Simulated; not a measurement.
# KF6Cs2, PBE: a self-consistent calculation at fixed positions

Program: an electronic-structure code (development build), plane waves with its own PAW datasets. The cell is a known structure type with other elements put in, then strained and with its atoms displaced. It was generated, and needn't be a real material.

## Input

Lengths are in Å, energies in eV and positions fractional. Keys for the starting density, mixing and convergence are left out.

```yaml
crystal:
  lattice:
    - [3.385638, 5.817129, -0.051848]
    - [-3.049136, 5.62285, -0.021535]
    - [-0.023693, -0.033114, 5.047543]
  atoms:
    - { symbol: K, position: [0.004631, 0.005516, 0.002568] }
    - { symbol: F, position: [0.155761, 0.683229, 0.181844] }
    - { symbol: F, position: [0.15822, 0.147497, 0.204657] }
    - { symbol: F, position: [0.670004, 0.175247, 0.191355] }
    - { symbol: F, position: [0.836312, 0.318392, 0.809245] }
    - { symbol: F, position: [0.313262, 0.852172, 0.808135] }
    - { symbol: F, position: [0.836559, 0.847547, 0.798636] }
    - { symbol: Cs, position: [0.332915, 0.325904, 0.696391] }
    - { symbol: Cs, position: [0.671594, 0.673702, 0.301639] }
kpoints:
  mp_grid: { grid: [3, 4, 4], shift: [0.0, 0.5, 0.5] }
magnetization:
  spin_polarized: false
scf:
  occupations: { method: fermi_dirac }
  lower_state_search: "off"
hamiltonian:
  pseudopotentials: { kind: paw }
  xc: pbe
basis:
  ecutwfc: 420
```

## Result

- Free energy: -17724.4815 eV per cell, -1969.3868 eV per atom (its zero depends on the PAW datasets)
- Energy extrapolated to zero smearing: -17724.2506 eV per cell
- Valence electrons: 69
- k-points at the start of the run: 24
- Spin: not polarised

Electrons near each atom are the smooth valence density's integral over a sphere (radii in Å: K 1.40, F 0.96, Cs 1.40). The spheres may overlap, only waves up to 11 Å⁻¹ are summed, and the values aren't ionic charges.

| Atom | Electrons |
|---|---|
| K 1 | 8.83 |
| F 2 | 6.55 |
| F 3 | 6.58 |
| F 4 | 6.54 |
| F 5 | 6.56 |
| F 6 | 6.56 |
| F 7 | 6.54 |
| Cs 8 | 6.68 |
| Cs 9 | 6.68 |

Long-wave Fourier components of the smooth valence density, as its integral over the cell times exp(-iG·r), in electrons:

| h k l | d, Å | Re | Im |
|---|---|---|---|
| 1 0 0 | 5.749 | 9.55 | -0.12 |
| 1 1 0 | 5.712 | 9.70 | -0.61 |
| 0 1 0 | 5.464 | 10.8 | -0.70 |
| 0 0 1 | 5.047 | 16.7 | -0.02 |
| 1 0 -1 | 3.820 | 11.5 | -0.30 |
| 1 1 -1 | 3.806 | 9.98 | 0.27 |
| 1 0 1 | 3.766 | 8.04 | -0.29 |
| 1 1 1 | 3.759 | 12.2 | -0.52 |
| 0 1 1 | 3.710 | 7.97 | 0.53 |
| 0 1 -1 | 3.705 | 11.0 | -0.42 |
| 2 1 0 | 3.365 | 1.47 | -0.96 |
| 1 -1 0 | 3.213 | 1.07 | -1.95 |
| 1 2 0 | 3.194 | 1.12 | -2.62 |
| 2 0 0 | 2.874 | -13.8 | -1.26 |

This state isn't known to be the ground state.
